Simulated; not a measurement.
# Br6Ti2Cs2, r2SCAN: a self-consistent calculation at fixed positions

Program: an electronic-structure code (development build), plane waves with its own PAW datasets. The cell is strained, with displaced atoms. It was generated, and needn't be a real material.

## Input

Lengths are in Å, energies in eV and positions fractional. Keys for the starting density, mixing and convergence are left out.

```yaml
crystal:
  lattice:
    - [3.648946, 6.559963, -0.053719]
    - [-3.929951, 6.722201, -0.112951]
    - [0.049182, -0.0799, 6.345755]
  atoms:
    - { symbol: Br, position: [0.166869, 0.151884, 0.260408] }
    - { symbol: Br, position: [0.804639, 0.360387, 0.766637] }
    - { symbol: Br, position: [0.686815, 0.13041, 0.229718] }
    - { symbol: Br, position: [0.859069, 0.832146, 0.75406] }
    - { symbol: Br, position: [0.194379, 0.628532, 0.250352] }
    - { symbol: Br, position: [0.341759, 0.822916, 0.748126] }
    - { symbol: Ti, position: [0.973616, 0.999522, 0.996465] }
    - { symbol: Ti, position: [0.973231, 0.021014, 0.515397] }
    - { symbol: Cs, position: [0.28104, 0.339669, 0.745035] }
    - { symbol: Cs, position: [0.669907, 0.697641, 0.243094] }
kpoints:
  mp_grid: { grid: [3, 3, 3], shift: [0.5, 0.0, 0.5] }
magnetization:
  spin_polarized: false
scf:
  occupations: { method: fermi_dirac }
  lower_state_search: "off"
hamiltonian:
  pseudopotentials: { kind: paw }
  xc: r2scan
basis:
  ecutwfc: 500
```

## Result

- Free energy: -33152.3388 eV per cell, -3315.2339 eV per atom (its zero depends on the PAW datasets)
- Energy extrapolated to zero smearing: -33152.1681 eV per cell
- Valence electrons: 84
- k-points at the start of the run: 14
- Spin: not polarised

Electrons near each atom are the smooth valence density's integral over a sphere (radii in Å: Br 1.40, Ti 1.40, Cs 1.40). The spheres may overlap, only waves up to 11 Å⁻¹ are summed, and the values aren't ionic charges.

| Atom | Electrons |
|---|---|
| Br 1 | 6.14 |
| Br 2 | 6.12 |
| Br 3 | 6.25 |
| Br 4 | 6.25 |
| Br 5 | 6.09 |
| Br 6 | 6.12 |
| Ti 7 | 10.84 |
| Ti 8 | 10.67 |
| Cs 9 | 6.68 |
| Cs 10 | 6.68 |

Long-wave Fourier components of the smooth valence density, as the integral over the cell of the density times exp(-iG·r), in electrons:

| h k l | d, Å | Re | Im |
|---|---|---|---|
| 0 1 0 | 6.700 | 20.1 | 0.43 |
| 1 1 0 | 6.635 | 17.7 | 2.41 |
| 1 0 0 | 6.461 | 21.2 | 2.59 |
| 0 0 1 | 6.344 | 1.16 | 1.28 |
| 0 1 -1 | 4.666 | -0.93 | 2.33 |
| 1 1 -1 | 4.643 | -0.04 | -0.48 |
| 0 1 1 | 4.549 | 1.06 | -0.13 |
| 1 1 1 | 4.530 | 0.96 | 3.49 |
| 1 0 1 | 4.528 | 0.99 | 4.25 |
| 1 0 -1 | 4.525 | -1.28 | -0.60 |
| 1 2 0 | 3.892 | 17.2 | 0.88 |
| 1 -1 0 | 3.787 | 17.4 | 7.42 |
| 2 1 0 | 3.751 | 15.9 | 7.56 |
| 1 2 -1 | 3.361 | 4.39 | 1.00 |

This state isn't known to be the ground state.
